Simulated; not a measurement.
# KIr4O8, PBE: a self-consistent calculation at fixed positions

Program: an electronic-structure code (development build), plane waves with its own PAW datasets. The cell is strained, with displaced atoms. It was generated, and needn't be a real material.

## Input

Lengths are in Å, energies in eV and positions fractional. Keys for the starting density, mixing and convergence are left out.

```yaml
crystal:
  lattice:
    - [-0.048818, 0.024127, 3.170235]
    - [5.093554, -5.111867, 1.468749]
    - [5.179483, 5.148978, -1.624507]
  atoms:
    - { symbol: K, position: [0.489861, 0.00073, 0.992426] }
    - { symbol: Ir, position: [0.153795, 0.182055, 0.50511] }
    - { symbol: Ir, position: [0.356341, 0.475682, 0.182264] }
    - { symbol: Ir, position: [0.835039, 0.825761, 0.486709] }
    - { symbol: Ir, position: [0.678618, 0.528549, 0.810565] }
    - { symbol: O, position: [0.528893, 0.298234, 0.38386] }
    - { symbol: O, position: [0.848171, 0.614841, 0.294695] }
    - { symbol: O, position: [0.46541, 0.7081, 0.619772] }
    - { symbol: O, position: [0.146608, 0.385003, 0.699517] }
    - { symbol: O, position: [0.792612, 0.043828, 0.635074] }
    - { symbol: O, position: [0.842435, 0.356643, 0.057047] }
    - { symbol: O, position: [0.18223, 0.957356, 0.348917] }
    - { symbol: O, position: [0.156343, 0.639476, 0.947474] }
kpoints:
  mp_grid: { grid: [6, 3, 3], shift: [0.0, 0.0, 0.5] }
magnetization:
  spin_polarized: false
scf:
  occupations: { method: fermi_dirac }
  lower_state_search: "off"
hamiltonian:
  pseudopotentials: { kind: paw }
  xc: pbe
basis:
  ecutwfc: 420
```

## Result

- Free energy: -53808.8789 eV per cell, -4139.1445 eV per atom (its zero depends on the PAW datasets)
- Energy extrapolated to zero smearing: -53808.7464 eV per cell
- Valence electrons: 125
- k-points at the start of the run: 28
- Spin: not polarised

Electrons near each atom are the smooth valence density's integral over a sphere (radii in Å: K 1.40, Ir 1.40, O 0.95). The spheres may overlap, only waves up to 11 Å⁻¹ are summed, and the values aren't ionic charges.

| Atom | Electrons |
|---|---|
| K 1 | 7.80 |
| Ir 2 | 16.36 |
| Ir 3 | 16.37 |
| Ir 4 | 16.35 |
| Ir 5 | 16.40 |
| O 6 | 5.75 |
| O 7 | 5.67 |
| O 8 | 5.73 |
| O 9 | 5.68 |
| O 10 | 5.73 |
| O 11 | 5.68 |
| O 12 | 5.68 |
| O 13 | 5.71 |

Long-wave Fourier components of the smooth valence density, as its integral over the cell times exp(-iG·r), in electrons:

| h k l | d, Å | Re | Im |
|---|---|---|---|
| 0 0 1 | 7.294 | -18.8 | -0.63 |
| 0 1 0 | 7.239 | -16.9 | -0.04 |
| 0 1 -1 | 5.142 | -20.5 | 0.91 |
| 0 1 1 | 5.135 | -27.4 | 0.28 |
| 0 0 2 | 3.647 | 10.8 | 0.25 |
| 0 2 0 | 3.620 | 12.5 | 0.28 |
| 0 1 -2 | 3.259 | 34.0 | -2.75 |
| 0 1 2 | 3.255 | 21.4 | 0.46 |
| 0 2 -1 | 3.244 | 16.0 | -1.18 |
| 0 2 1 | 3.240 | 33.2 | -0.83 |
| 1 0 -1 | 3.054 | -1.89 | -1.34 |
| 1 0 0 | 3.041 | -0.29 | 1.40 |
| 1 1 -1 | 3.015 | -5.46 | 1.97 |
| 1 1 0 | 3.002 | -4.60 | -1.05 |

This state isn't known to be the ground state.
